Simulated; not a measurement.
# Be8Fe4, LDA: a self-consistent calculation at fixed positions

Program: an electronic-structure code (development build), plane waves with its own PAW datasets. The cell is a crystal's, with a point defect. It was generated, and needn't be a real material.

## Input

Lengths are in Å, energies in eV and positions fractional. Keys for the starting density, mixing and convergence are left out.

```yaml
crystal:
  lattice:
    - [4.106734, 0.11545, -0.021593]
    - [-1.953385, 3.702724, 0.015636]
    - [-0.035132, 0.009092, 6.916905]
  atoms:
    - { symbol: Be, position: [0.830668, 0.654071, 0.250492] }
    - { symbol: Be, position: [0.172245, 0.838746, 0.760329] }
    - { symbol: Be, position: [0.315679, 0.162615, 0.252843] }
    - { symbol: Be, position: [0.154964, 0.355822, 0.758169] }
    - { symbol: Fe, position: [0.845425, 0.159093, 0.255003] }
    - { symbol: Be, position: [0.649147, 0.832634, 0.746817] }
    - { symbol: Be, position: [0.004668, 0.019022, 0.996127] }
    - { symbol: Be, position: [0.982661, 0.993668, 0.505094] }
    - { symbol: Be, position: [0.352744, 0.675247, 0.061791] }
    - { symbol: Fe, position: [0.684213, 0.337111, 0.559243] }
    - { symbol: Fe, position: [0.334679, 0.678009, 0.446513] }
    - { symbol: Fe, position: [0.665916, 0.346294, 0.937492] }
kpoints:
  mp_grid: { grid: [5, 5, 3], shift: [0.5, 0.5, 0.0] }
magnetization:
  spin_polarized: false
scf:
  occupations: { method: fermi_dirac }
  lower_state_search: "off"
hamiltonian:
  pseudopotentials: { kind: paw }
  xc: lda
basis:
  ecutwfc: 420
```

## Result

- Free energy: -18386.3516 eV per cell, -1532.1960 eV per atom (its zero depends on the PAW datasets)
- Energy extrapolated to zero smearing: -18386.1697 eV per cell
- Valence electrons: 80
- k-points at the start of the run: 38
- Spin: not polarised

Electrons near each atom are the smooth valence density's integral over a sphere (radii in Å: Be 1.31, Fe 1.40). The spheres may overlap, only waves up to 11 Å⁻¹ are summed, and the values aren't ionic charges.

| Atom | Electrons |
|---|---|
| Be 1 | 2.67 |
| Be 2 | 2.53 |
| Be 3 | 2.83 |
| Be 4 | 2.51 |
| Fe 5 | 16.65 |
| Be 6 | 2.53 |
| Be 7 | 2.56 |
| Be 8 | 2.71 |
| Be 9 | 1.96 |
| Fe 10 | 16.01 |
| Fe 11 | 16.00 |
| Fe 12 | 15.94 |

Long-wave Fourier components of the smooth valence density, as its integral over the cell times exp(-iG·r), in electrons:

| h k l | d, Å | Re | Im |
|---|---|---|---|
| 0 0 1 | 6.917 | -13.1 | -7.61 |
| 0 1 0 | 3.756 | -10.7 | -19.1 |
| 1 0 0 | 3.686 | -8.84 | 20.7 |
| 1 -1 0 | 3.520 | -21.6 | 0.68 |
| 0 0 2 | 3.458 | 13.1 | 8.49 |
| 0 1 1 | 3.305 | 4.34 | -18.3 |
| 0 1 -1 | 3.297 | 3.53 | 0.17 |
| 1 0 -1 | 3.264 | 5.06 | 16.5 |
| 1 0 1 | 3.242 | 3.08 | -0.32 |
| 1 -1 -1 | 3.151 | -12.3 | -11.8 |
| 1 -1 1 | 3.124 | 27.6 | -8.04 |
| 0 1 2 | 2.548 | -21.6 | 0.42 |
| 0 1 -2 | 2.540 | -11.7 | 6.14 |
| 1 0 -2 | 2.532 | -21.2 | 1.56 |

This state isn't known to be the ground state.
